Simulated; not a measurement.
# Tl3Bi3, r2SCAN: a self-consistent calculation at fixed positions

Program: an electronic-structure code (development build), plane waves with its own PAW datasets. The cell is a known structure type with other elements put in, at an estimated volume. It was generated, and needn't be a real material.

## Input

Lengths are in Å, energies in eV and positions fractional. Keys for the starting density, mixing and convergence are left out.

```yaml
crystal:
  lattice:
    - [3.12976, 5.4209, 0.0]
    - [-3.12976, 5.4209, 0.0]
    - [0.0, 0.0, 5.180716]
  atoms:
    - { symbol: Tl, position: [0.5, 0.5, 0.0] }
    - { symbol: Tl, position: [0.5, 0.0, 0.0] }
    - { symbol: Tl, position: [0.0, 0.5, 0.0] }
    - { symbol: Bi, position: [0.0, 0.0, 0.0] }
    - { symbol: Bi, position: [0.3333, 0.3334, 0.5] }
    - { symbol: Bi, position: [0.6666, 0.6667, 0.5] }
kpoints:
  mp_grid: { grid: [4, 4, 4], shift: [0.0, 0.0, 0.0] }
magnetization:
  spin_polarized: false
scf:
  occupations: { method: fermi_dirac, width: 0.0281 }
  lower_state_search: "off"
hamiltonian:
  pseudopotentials: { kind: paw }
  xc: r2scan
basis:
  ecutwfc: 500
```

## Result

- Free energy: -71605.9689 eV per cell, -11934.3282 eV per atom (its zero depends on the PAW datasets)
- Energy extrapolated to zero smearing: -71605.9590 eV per cell
- Valence electrons: 84
- k-points at the start of the run: 21
- Spin: not polarised

Electrons near each atom are the smooth valence density's integral over a sphere (radii in Å: Tl 1.40, Bi 1.40). The spheres may overlap, only waves up to 11 Å⁻¹ are summed, and the values aren't ionic charges.

| Atom | Electrons |
|---|---|
| Tl 1 | 11.44 |
| Tl 2 | 11.44 |
| Tl 3 | 11.44 |
| Bi 4 | 12.85 |
| Bi 5 | 12.81 |
| Bi 6 | 12.81 |

Long-wave Fourier components of the smooth valence density, as its integral over the cell times exp(-iG·r), in electrons:

| h k l | d, Å | Re | Im |
|---|---|---|---|
| 0 1 0 | 5.421 | -10.3 | 0.00 |
| 1 0 0 | 5.421 | -10.3 | 0.00 |
| 1 1 0 | 5.421 | -10.3 | 0.00 |
| 0 0 1 | 5.181 | 19.0 | 0.00 |
| 0 1 1 | 3.745 | 10.8 | 0.00 |
| 0 1 -1 | 3.745 | 10.8 | 0.00 |
| 1 0 1 | 3.745 | 10.8 | 0.00 |
| 1 0 -1 | 3.745 | 10.8 | 0.00 |
| 1 1 1 | 3.745 | 10.8 | 0.00 |
| 1 1 -1 | 3.745 | 10.8 | 0.00 |
| 1 -1 0 | 3.130 | 17.5 | 0.01 |
| 1 2 0 | 3.130 | 17.5 | -0.01 |
| 2 1 0 | 3.130 | 17.5 | 0.01 |
| 0 2 0 | 2.711 | 18.6 | 0.00 |

This state isn't known to be the ground state.
